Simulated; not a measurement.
# NBrH4IrMn3Au, r2SCAN +U: a self-consistent calculation at fixed positions

Program: an electronic-structure code (development build), plane waves with its own PAW datasets. The cell is a stack of two films. It was generated, and needn't be a real material.

## Input

Lengths are in Å, energies in eV and positions fractional. Keys for the starting density, mixing and convergence are left out.

```yaml
crystal:
  lattice:
    - [4.097416, 0.014045, -0.006179]
    - [-0.014045, -4.067273, 0.005723]
    - [-0.013303, -0.012321, 8.836965]
  atoms:
    - { symbol: "N", position: [0.246522, 0.369127, 0.142727] }
    - { symbol: Br, position: [0.755605, 0.884987, 0.372352] }
    - { symbol: H, position: [0.384044, 0.536641, 0.210191] }
    - { symbol: H, position: [0.08892, 0.535112, 0.076364] }
    - { symbol: H, position: [0.103393, 0.227214, 0.207007] }
    - { symbol: H, position: [0.396018, 0.241959, 0.076618] }
    - { symbol: Ir, position: [0.51122, 0.630082, 0.873608], spin: -1.86 }
    - { symbol: Mn, position: [0.503722, 0.129545, 0.626069], spin: -4.74 }
    - { symbol: Mn, position: [0.995483, 0.131732, 0.870644], spin: 4.74 }
    - { symbol: Mn, position: [0.008805, 0.630968, 0.629285], spin: 4.74 }
    - { symbol: Au, position: [0.003621, 0.135489, 0.626396] }
kpoints:
  mp_grid: { grid: [5, 5, 2], shift: [0.5, 0.5, 0.0] }
magnetization:
  spin_polarized: true
scf:
  occupations: { method: fermi_dirac }
  lower_state_search: "off"
hamiltonian:
  pseudopotentials: { kind: paw }
  xc: r2scan
  hubbard:
    projectors: all-electron-ortho-atomic
    sites: [{ species: Mn, l: d, u_eff: 4.67 }]
basis:
  ecutwfc: 500
```

## Result

- Free energy: -40050.2616 eV per cell, -3640.9329 eV per atom (its zero depends on the PAW datasets)
- Valence electrons: 97
- Spin: collinear
- Total spin moment of the cell: about 4.6 μB

Electrons near each atom are the smooth valence density's integral over a sphere (radii in Å: N 1.02, Br 1.40, H 0.66, Ir 1.40, Mn 1.40, Au 1.40). The spheres may overlap, only waves up to 11 Å⁻¹ are summed, and the values aren't ionic charges. The spin moments are the program's own, from other spheres that don't overlap.

| Atom | Electrons | Spin moment, μB |
|---|---|---|
| N 1 | 5.65 | 0.00 |
| Br 2 | 6.21 | 0.01 |
| H 3 | 0.86 | 0.00 |
| H 4 | 0.80 | 0.00 |
| H 5 | 0.98 | 0.00 |
| H 6 | 0.99 | 0.00 |
| Ir 7 | 15.82 | -0.03 |
| Mn 8 | 15.57 | -3.87 |
| Mn 9 | 14.40 | 4.10 |
| Mn 10 | 15.70 | 3.79 |
| Au 11 | 19.76 | 0.07 |

Long-wave Fourier components of the smooth valence density, as its integral over the cell times exp(-iG·r), in electrons:

| h k l | d, Å | Re | Im |
|---|---|---|---|
| 0 0 1 | 8.837 | -10.6 | 44.1 |
| 0 0 2 | 4.418 | -3.63 | -15.3 |
| 1 0 0 | 4.097 | 14.0 | -0.77 |
| 0 1 0 | 4.067 | 8.26 | -11.4 |
| 1 0 -1 | 3.721 | -8.30 | -14.2 |
| 1 0 1 | 3.713 | -11.6 | 4.91 |
| 0 1 1 | 3.699 | -5.12 | 10.4 |
| 0 1 -1 | 3.691 | -17.2 | -3.40 |
| 1 0 -2 | 3.009 | 7.67 | 12.4 |
| 1 0 2 | 3.000 | -9.76 | -10.5 |
| 0 1 2 | 2.997 | -13.0 | -1.83 |
| 0 1 -2 | 2.988 | 13.8 | 3.38 |
| 0 0 3 | 2.946 | 7.15 | 31.3 |
| 1 -1 0 | 2.897 | 11.7 | 13.1 |

This state isn't known to be the ground state.
